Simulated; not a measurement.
# Nb2S2B, r2SCAN: a self-consistent calculation at fixed positions

Program: an electronic-structure code (development build), plane waves with its own PAW datasets. The cell is a known structure type with other elements put in, at an estimated volume. It was generated, and needn't be a real material.

## Input

Lengths are in Å, energies in eV and positions fractional. Keys for the starting density, mixing and convergence are left out.

```yaml
crystal:
  lattice:
    - [3.27279897, 0.0, 0.0]
    - [-1.63639898, 2.83432922, 0.0]
    - [0.0, 0.0, 8.55693167]
  atoms:
    - { symbol: Nb, position: [0.3333, 0.6667, 0.141] }
    - { symbol: Nb, position: [0.6667, 0.3333, 0.859] }
    - { symbol: S, position: [0.3333, 0.6667, 0.667] }
    - { symbol: S, position: [0.6667, 0.3333, 0.333] }
    - { symbol: B, position: [0.0, 0.0, 0.0] }
kpoints:
  mp_grid: { grid: [6, 6, 2], shift: [0.0, 0.0, 0.0] }
magnetization:
  spin_polarized: false
scf:
  occupations: { method: fermi_dirac }
  lower_state_search: "off"
hamiltonian:
  pseudopotentials: { kind: paw }
  xc: r2scan
basis:
  ecutwfc: 500
```

## Result

- Free energy: -11100.2852 eV per cell, -2220.0570 eV per atom (its zero depends on the PAW datasets)
- Energy extrapolated to zero smearing: -11100.2581 eV per cell
- Valence electrons: 41
- k-points at the start of the run: 26
- Spin: not polarised

Electrons near each atom are the smooth valence density's integral over a sphere (radii in Å: Nb 1.40, S 1.32, B 1.15). The spheres may overlap, only waves up to 11 Å⁻¹ are summed, and the values aren't ionic charges.

| Atom | Electrons |
|---|---|
| Nb 1 | 11.59 |
| Nb 2 | 11.59 |
| S 3 | 5.40 |
| S 4 | 5.40 |
| B 5 | 3.35 |

Long-wave Fourier components of the smooth valence density, as its integral over the cell times exp(-iG·r), in electrons:

| h k l | d, Å | Re | Im |
|---|---|---|---|
| 0 0 1 | 8.557 | 12.3 | 0.00 |
| 0 0 2 | 4.279 | -5.48 | 0.00 |
| 0 0 3 | 2.852 | -5.07 | 0.00 |
| 0 1 0 | 2.834 | -7.34 | 0.00 |
| 1 0 0 | 2.834 | -7.34 | 0.00 |
| 1 -1 0 | 2.834 | -7.34 | 0.00 |
| 0 1 1 | 2.691 | 3.25 | 0.00 |
| 0 1 -1 | 2.691 | -6.20 | 0.00 |
| 1 0 1 | 2.691 | -6.20 | 0.00 |
| 1 0 -1 | 2.691 | 3.25 | 0.00 |
| 1 -1 1 | 2.691 | 3.25 | 0.00 |
| 1 -1 -1 | 2.691 | -6.20 | 0.00 |
| 0 1 2 | 2.363 | 13.2 | 0.00 |
| 0 1 -2 | 2.363 | -7.89 | 0.00 |

This state isn't known to be the ground state.
